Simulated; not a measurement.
# PtSe2, PBE with spin-orbit coupling: a self-consistent calculation at fixed positions

Program: an electronic-structure code (development build), plane waves with its own PAW datasets. The cell is a known structure type with other elements put in, at an estimated volume. It was generated, and needn't be a real material.

## Input

Lengths are in Å, energies in eV and positions fractional. Keys for the starting density, mixing and convergence are left out.

```yaml
crystal:
  lattice:
    - [1.872598, 3.243434, 0.0]
    - [-1.872598, 3.243434, 0.0]
    - [0.0, 0.0, 5.326059]
  atoms:
    - { symbol: Pt, position: [0.0, 0.0, 0.0] }
    - { symbol: Se, position: [0.3333, 0.3334, 0.227] }
    - { symbol: Se, position: [0.6667, 0.6666, 0.773] }
kpoints:
  mp_grid: { grid: [6, 6, 4], shift: [0.0, 0.0, 0.0] }
magnetization:
  noncollinear: true
  spin_orbit: true
scf:
  occupations: { method: methfessel_paxton, width: 0.0603 }
hamiltonian:
  pseudopotentials: { kind: paw_fr }
  xc: pbe
basis:
  ecutwfc: 420
```

## Result

- Free energy: -23497.1570 eV per cell, -7832.3857 eV per atom (its zero depends on the PAW datasets)
- Energy extrapolated to zero smearing: -23497.1570 eV per cell
- Valence electrons: 50
- k-points at the start of the run: 47
- Spin: spinor wavefunctions, with every site's spin moment under 0.01 μB

Electrons near each atom are the smooth valence density's integral over a sphere (radii in Å: Pt 1.40, Se 1.40). The spheres may overlap, only waves up to 11 Å⁻¹ are summed, and the values aren't ionic charges.

| Atom | Electrons |
|---|---|
| Pt 1 | 17.24 |
| Se 2 | 15.17 |
| Se 3 | 15.17 |

Long-wave Fourier components of the smooth valence density, as its integral over the cell times exp(-iG·r), in electrons:

| h k l | d, Å | Re | Im |
|---|---|---|---|
| 0 0 1 | 5.326 | 19.1 | 0.00 |
| 0 1 0 | 3.243 | 0.19 | 0.00 |
| 1 0 0 | 3.243 | 0.20 | 0.00 |
| 1 1 0 | 3.243 | 0.20 | 0.00 |
| 0 1 1 | 2.770 | -9.14 | 0.00 |
| 0 1 -1 | 2.770 | 26.1 | 0.00 |
| 1 0 1 | 2.770 | -9.14 | 0.00 |
| 1 0 -1 | 2.770 | 26.1 | 0.00 |
| 1 1 1 | 2.770 | 26.1 | 0.00 |
| 1 1 -1 | 2.770 | -9.14 | 0.00 |
| 0 0 2 | 2.663 | -9.50 | 0.00 |
| 0 1 2 | 2.058 | 10.4 | 0.00 |
| 0 1 -2 | 2.058 | 18.2 | 0.00 |
| 1 0 2 | 2.058 | 10.4 | 0.00 |

This state isn't known to be the ground state.
